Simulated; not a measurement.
# Ce2Zn2Sn2As, r2SCAN: a self-consistent calculation at fixed positions

Program: an electronic-structure code (development build), plane waves with its own PAW datasets. The cell is a crystal's, with a point defect. It was generated, and needn't be a real material.

## Input

Lengths are in Å, energies in eV and positions fractional. Keys for the starting density, mixing and convergence are left out.

```yaml
crystal:
  lattice:
    - [2.47614, 4.586975, -0.053054]
    - [-2.533227, 4.619934, -0.073711]
    - [0.033218, -0.117692, 8.218348]
  atoms:
    - { symbol: Ce, position: [0.018652, 0.00133, 0.250046] }
    - { symbol: Ce, position: [0.010181, 0.985014, 0.746016] }
    - { symbol: Zn, position: [0.328153, 0.333144, 0.062714] }
    - { symbol: Zn, position: [0.659616, 0.664201, 0.561338] }
    - { symbol: Sn, position: [0.348276, 0.325366, 0.471107] }
    - { symbol: Sn, position: [0.662072, 0.668007, 0.974466] }
    - { symbol: As, position: [0.727446, 0.637998, 0.325283] }
kpoints:
  mp_grid: { grid: [4, 4, 3], shift: [0.5, 0.5, 0.0] }
magnetization:
  spin_polarized: false
scf:
  occupations: { method: fermi_dirac }
  lower_state_search: standard
hamiltonian:
  pseudopotentials: { kind: paw }
  xc: r2scan
basis:
  ecutwfc: 500
```

## Result

- Free energy: -36772.8546 eV per cell, -5253.2649 eV per atom (its zero depends on the PAW datasets)
- Energy extrapolated to zero smearing: -36772.6050 eV per cell
- Valence electrons: 91
- k-points at the start of the run: 24
- Spin: not polarised

Electrons near each atom are the smooth valence density's integral over a sphere (radii in Å: Ce 1.40, Zn 1.40, Sn 1.40, As 1.40). The spheres may overlap, only waves up to 11 Å⁻¹ are summed, and the values aren't ionic charges.

| Atom | Electrons |
|---|---|
| Ce 1 | 9.28 |
| Ce 2 | 9.18 |
| Zn 3 | 10.99 |
| Zn 4 | 11.74 |
| Sn 5 | 12.19 |
| Sn 6 | 12.19 |
| As 7 | 14.58 |

Long-wave Fourier components of the smooth valence density, as its integral over the cell times exp(-iG·r), in electrons:

| h k l | d, Å | Re | Im |
|---|---|---|---|
| 0 0 1 | 8.216 | -6.71 | -13.0 |
| 1 1 0 | 4.602 | -13.2 | -10.5 |
| 0 1 0 | 4.423 | -13.5 | 9.75 |
| 1 0 0 | 4.377 | -8.99 | 10.8 |
| 0 0 2 | 4.108 | 12.5 | 2.52 |
| 1 1 -1 | 4.064 | 1.94 | -5.34 |
| 1 1 1 | 3.968 | 2.98 | 9.48 |
| 0 1 -1 | 3.928 | 5.06 | -8.84 |
| 1 0 -1 | 3.873 | 0.76 | -5.69 |
| 0 1 1 | 3.862 | 1.03 | 4.47 |
| 1 0 1 | 3.852 | 2.61 | -2.84 |
| 1 1 -2 | 3.108 | -24.7 | 7.16 |
| 0 1 -2 | 3.041 | -12.7 | -2.83 |
| 1 1 2 | 3.023 | -12.5 | 2.09 |

This state isn't known to be the ground state.
